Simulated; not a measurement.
# Ga2Pt2Mn2, PBE: a self-consistent calculation at fixed positions

Program: an electronic-structure code (development build), plane waves with its own PAW datasets. The cell matches entry 1523336 of the Crystallography Open Database, at 1.003 times its volume per atom.

## Input

Lengths are in Å, energies in eV and positions fractional. Keys for the starting density, mixing and convergence are left out.

```yaml
crystal:
  lattice:
    - [4.332495, 0.0, 0.0]
    - [-2.166247, 3.752053, 0.0]
    - [0.0, 0.0, 5.581791]
  atoms:
    - { symbol: Ga, position: [0.3333, 0.6667, 0.75] }
    - { symbol: Ga, position: [0.6666, 0.3333, 0.25] }
    - { symbol: Pt, position: [0.3333, 0.6667, 0.25] }
    - { symbol: Pt, position: [0.6666, 0.3333, 0.75] }
    - { symbol: Mn, position: [0.0, 0.0, 0.0] }
    - { symbol: Mn, position: [0.0, 0.0, 0.5] }
kpoints:
  mp_grid: { grid: [5, 5, 3], shift: [0.0, 0.0, 0.5] }
magnetization:
  spin_polarized: false
scf:
  occupations: { method: fermi_dirac }
  lower_state_search: "off"
hamiltonian:
  pseudopotentials: { kind: paw }
  xc: pbe
basis:
  ecutwfc: 420
```

## Result

- Free energy: -40409.9963 eV per cell, -6734.9994 eV per atom (its zero depends on the PAW datasets)
- Energy extrapolated to zero smearing: -40409.7822 eV per cell
- Valence electrons: 92
- k-points at the start of the run: 18
- Spin: not polarised

Electrons near each atom are the smooth valence density's integral over a sphere (radii in Å: Ga 1.40, Pt 1.40, Mn 1.40). The spheres may overlap, only waves up to 11 Å⁻¹ are summed, and the values aren't ionic charges.

| Atom | Electrons |
|---|---|
| Ga 1 | 12.32 |
| Ga 2 | 12.32 |
| Pt 3 | 17.07 |
| Pt 4 | 17.07 |
| Mn 5 | 14.23 |
| Mn 6 | 14.23 |

Long-wave Fourier components of the smooth valence density, as its integral over the cell times exp(-iG·r), in electrons:

| h k l | d, Å | Re | Im |
|---|---|---|---|
| 0 1 0 | 3.752 | 0.41 | 0.00 |
| 1 0 0 | 3.752 | 0.40 | -0.01 |
| 1 -1 0 | 3.752 | 0.40 | -0.01 |
| 0 1 1 | 3.114 | 3.41 | 0.00 |
| 0 1 -1 | 3.114 | -3.41 | 0.00 |
| 1 0 1 | 3.114 | -3.41 | 0.00 |
| 1 0 -1 | 3.114 | 3.41 | 0.00 |
| 1 -1 1 | 3.114 | 3.41 | 0.00 |
| 1 -1 -1 | 3.114 | -3.41 | 0.00 |
| 0 0 2 | 2.791 | -17.9 | 0.00 |
| 0 1 2 | 2.239 | 31.7 | 0.00 |
| 0 1 -2 | 2.239 | 31.7 | 0.00 |
| 1 0 2 | 2.239 | 31.7 | 0.00 |
| 1 0 -2 | 2.239 | 31.7 | 0.00 |

This state isn't known to be the ground state.
